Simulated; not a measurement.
# Si2SmCo2, PBE +U with spin-orbit coupling: a self-consistent calculation at fixed positions

Program: an electronic-structure code (development build), plane waves with its own PAW datasets. The cell is a known structure type with other elements put in, at an estimated volume. It was generated, and needn't be a real material.

## Input

Lengths are in Å, energies in eV and positions fractional. Keys for the starting density, mixing and convergence are left out.

```yaml
crystal:
  lattice:
    - [0.0, 4.0529, 0.0]
    - [4.0529, 0.0, 0.0]
    - [2.02645, 2.02645, -4.976128]
  atoms:
    - { symbol: Si, position: [0.376, 0.376, 0.248] }
    - { symbol: Si, position: [0.624, 0.624, 0.752] }
    - { symbol: Sm, position: [0.0, 0.0, 0.0] }
    - { symbol: Co, position: [0.75, 0.25, 0.5] }
    - { symbol: Co, position: [0.25, 0.75, 0.5] }
kpoints:
  mp_grid: { grid: [5, 5, 4], shift: [0.0, 0.0, 0.0] }
magnetization:
  noncollinear: true
  spin_orbit: true
scf:
  occupations: { method: fermi_dirac }
hamiltonian:
  pseudopotentials: { kind: paw_fr }
  xc: pbe
  hubbard:
    projectors: all-electron-ortho-atomic
    sites: [{ species: Sm, l: f, u_eff: 5.11 }]
    double_counting: amf
basis:
  ecutwfc: 420
```

## Result

- Free energy: -19784.4654 eV per cell, -3956.8931 eV per atom (its zero depends on the PAW datasets)
- Energy extrapolated to zero smearing: -19784.4033 eV per cell
- Valence electrons: 58
- k-points at the start of the run: 33
- Spin: spinor wavefunctions, with every site's spin moment under 0.01 μB

Electrons near each atom are the smooth valence density's integral over a sphere (radii in Å: Si 1.40, Sm 1.40, Co 1.39). The spheres may overlap, only waves up to 11 Å⁻¹ are summed, and the values aren't ionic charges.

| Atom | Electrons |
|---|---|
| Si 1 | 3.59 |
| Si 2 | 3.59 |
| Sm 3 | 13.77 |
| Co 4 | 16.72 |
| Co 5 | 16.72 |

Eigenvalues of the Hubbard occupation matrices (spin and orbital together):

- Sm 3 4f: 0.00 0.00 0.00 0.00 0.01 0.01 0.01 0.01 0.93 0.93 0.96 0.96 0.96 0.96

Long-wave Fourier components of the smooth valence density, as its integral over the cell times exp(-iG·r), in electrons:

| h k l | d, Å | Re | Im |
|---|---|---|---|
| 0 0 1 | 4.976 | -17.8 | 0.00 |
| 0 1 0 | 3.754 | 8.03 | 0.00 |
| 0 1 1 | 3.754 | 8.03 | 0.00 |
| 1 0 0 | 3.754 | 8.03 | 0.00 |
| 1 0 1 | 3.754 | 8.03 | 0.00 |
| 1 1 1 | 2.866 | -14.4 | 0.00 |
| 1 -1 0 | 2.866 | -14.4 | 0.00 |
| 0 1 2 | 2.567 | 8.27 | 0.00 |
| 0 1 -1 | 2.567 | 8.27 | 0.00 |
| 1 0 2 | 2.567 | 8.27 | 0.00 |
| 1 0 -1 | 2.567 | 8.27 | 0.00 |
| 0 0 2 | 2.488 | 28.5 | 0.00 |
| 1 1 0 | 2.483 | 29.6 | 0.00 |
| 1 1 2 | 2.483 | 29.6 | 0.00 |

A later search on this cell and these settings reached a state 289 meV per atom lower, so the state above isn't the ground state. An open f shell has many self-consistent states, and a run often ends in a higher one.
